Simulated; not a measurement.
# H2Cl8S2, PBE: a self-consistent calculation at fixed positions

Program: an electronic-structure code (development build), plane waves with its own PAW datasets. The cell is a known structure type with other elements put in, then strained and with its atoms displaced. It was generated, and needn't be a real material.

## Input

Lengths are in Å, energies in eV and positions fractional. Keys for the starting density, mixing and convergence are left out.

```yaml
crystal:
  lattice:
    - [8.074276, -0.122725, 0.066636]
    - [-2.236847, 5.660611, -0.006662]
    - [-1.611801, -0.101621, 6.431125]
  atoms:
    - { symbol: H, position: [0.801782, 0.117711, 0.262268] }
    - { symbol: H, position: [0.173759, 0.844132, 0.745671] }
    - { symbol: Cl, position: [0.516474, 0.070947, 0.250361] }
    - { symbol: Cl, position: [0.463764, 0.899561, 0.710819] }
    - { symbol: Cl, position: [0.072773, 0.095739, 0.337348] }
    - { symbol: Cl, position: [0.94115, 0.90579, 0.666821] }
    - { symbol: S, position: [0.713787, 0.281939, 0.956006] }
    - { symbol: S, position: [0.291549, 0.689877, 0.047724] }
    - { symbol: Cl, position: [0.72143, 0.472835, 0.444198] }
    - { symbol: Cl, position: [0.270603, 0.52727, 0.551439] }
    - { symbol: Cl, position: [0.897679, 0.764842, 0.164857] }
    - { symbol: Cl, position: [0.095624, 0.253092, 0.812301] }
kpoints:
  mp_grid: { grid: [3, 3, 3], shift: [0.5, 0.0, 0.5] }
magnetization:
  spin_polarized: false
scf:
  occupations: { method: fermi_dirac, width: 0.0123 }
  lower_state_search: "off"
hamiltonian:
  pseudopotentials: { kind: paw }
  xc: pbe
basis:
  ecutwfc: 420
```

## Result

- Free energy: -10462.7365 eV per cell, -871.8947 eV per atom (its zero depends on the PAW datasets)
- Energy extrapolated to zero smearing: -10462.7340 eV per cell
- Valence electrons: 70
- k-points at the start of the run: 14
- Spin: not polarised

Electrons near each atom are the smooth valence density's integral over a sphere (radii in Å: H 0.66, Cl 1.28, S 1.32). The spheres may overlap, only waves up to 11 Å⁻¹ are summed, and the values aren't ionic charges.

| Atom | Electrons |
|---|---|
| H 1 | 0.38 |
| H 2 | 0.39 |
| Cl 3 | 5.95 |
| Cl 4 | 5.98 |
| Cl 5 | 6.09 |
| Cl 6 | 6.09 |
| S 7 | 4.76 |
| S 8 | 4.80 |
| Cl 9 | 6.01 |
| Cl 10 | 6.04 |
| Cl 11 | 6.06 |
| Cl 12 | 6.10 |

Long-wave Fourier components of the smooth valence density, as the integral over the cell of the density times exp(-iG·r), in electrons:

| h k l | d, Å | Re | Im |
|---|---|---|---|
| 1 0 0 | 7.275 | 5.38 | -0.95 |
| 0 0 1 | 6.444 | -4.12 | -0.02 |
| 0 1 0 | 5.625 | 6.43 | 0.74 |
| 1 -1 0 | 5.578 | -1.30 | 1.23 |
| 1 0 -1 | 5.471 | -6.60 | -0.02 |
| 1 -1 -1 | 4.583 | 2.60 | 0.38 |
| 1 0 1 | 4.363 | 5.46 | 2.03 |
| 0 1 -1 | 4.275 | 2.66 | 0.57 |
| 0 1 1 | 4.202 | 1.92 | -0.86 |
| 1 -1 1 | 3.928 | -15.7 | -0.20 |
| 1 1 0 | 3.811 | 4.08 | -0.36 |
| 2 -1 0 | 3.767 | 37.4 | 0.21 |
| 2 0 0 | 3.637 | 1.74 | 0.24 |
| 2 -1 -1 | 3.618 | -4.72 | -0.07 |

This state isn't known to be the ground state.
